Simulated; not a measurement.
# SnLiMgPd, PBE with spin-orbit coupling: a self-consistent calculation at fixed positions

Program: an electronic-structure code (development build), plane waves with its own PAW datasets. The cell is strained, with displaced atoms. It was generated, and needn't be a real material.

## Input

Lengths are in Å, energies in eV and positions fractional. Keys for the starting density, mixing and convergence are left out.

```yaml
crystal:
  lattice:
    - [0.036118, 3.107889, 3.145534]
    - [3.186583, 0.006115, 3.175538]
    - [3.125528, 3.076837, 0.06717]
  atoms:
    - { symbol: Sn, position: [0.046349, 0.995936, 0.025145] }
    - { symbol: Li, position: [0.735874, 0.759865, 0.789654] }
    - { symbol: Mg, position: [0.438859, 0.472747, 0.505242] }
    - { symbol: Pd, position: [0.287575, 0.329153, 0.17237], spin: 1, spin_axis: [0.71255, 0.70145, 0.01531] }
kpoints:
  mp_grid: { grid: [5, 5, 5], shift: [0.5, 0.5, 0.0] }
magnetization:
  noncollinear: true
  spin_orbit: true
scf:
  occupations: { method: cold, width: 0.0162 }
hamiltonian:
  pseudopotentials: { kind: paw_fr }
  xc: pbe
basis:
  ecutwfc: 420
```

## Result

- Free energy: -15130.4069 eV per cell, -3782.6017 eV per atom (its zero depends on the PAW datasets)
- Energy extrapolated to zero smearing: -15130.4070 eV per cell
- Valence electrons: 45
- k-points at the start of the run: 125
- Spin: spinor wavefunctions, with every site's spin moment under 0.01 μB

Electrons near each atom are the smooth valence density's integral over a sphere (radii in Å: Sn 1.40, Li 1.40, Mg 1.40, Pd 1.40). The spheres may overlap, only waves up to 11 Å⁻¹ are summed, and the values aren't ionic charges.

| Atom | Electrons |
|---|---|
| Sn 1 | 12.61 |
| Li 2 | 3.17 |
| Mg 3 | 9.48 |
| Pd 4 | 17.65 |

Long-wave Fourier components of the smooth valence density, as the integral over the cell of the density times exp(-iG·r), in electrons:

| h k l | d, Å | Re | Im |
|---|---|---|---|
| 1 1 1 | 3.642 | 4.79 | 3.11 |
| 0 1 0 | 3.632 | -4.38 | -10.7 |
| 1 0 0 | 3.587 | -1.41 | -16.4 |
| 0 0 1 | 3.539 | 8.27 | -10.8 |
| 0 1 1 | 3.137 | 1.67 | 0.60 |
| 1 1 0 | 3.126 | 3.46 | 9.65 |
| 1 0 1 | 3.089 | 0.84 | -3.84 |
| 1 2 1 | 2.249 | 18.1 | -4.69 |
| 2 1 1 | 2.211 | 17.2 | -3.18 |
| 1 -1 0 | 2.210 | 21.3 | 1.89 |
| 1 1 2 | 2.192 | 19.7 | 0.88 |
| 0 1 -1 | 2.184 | 17.7 | -4.35 |
| 1 0 -1 | 2.180 | 18.9 | -3.31 |
| 0 2 1 | 1.907 | 2.30 | 2.39 |

This state isn't known to be the ground state.
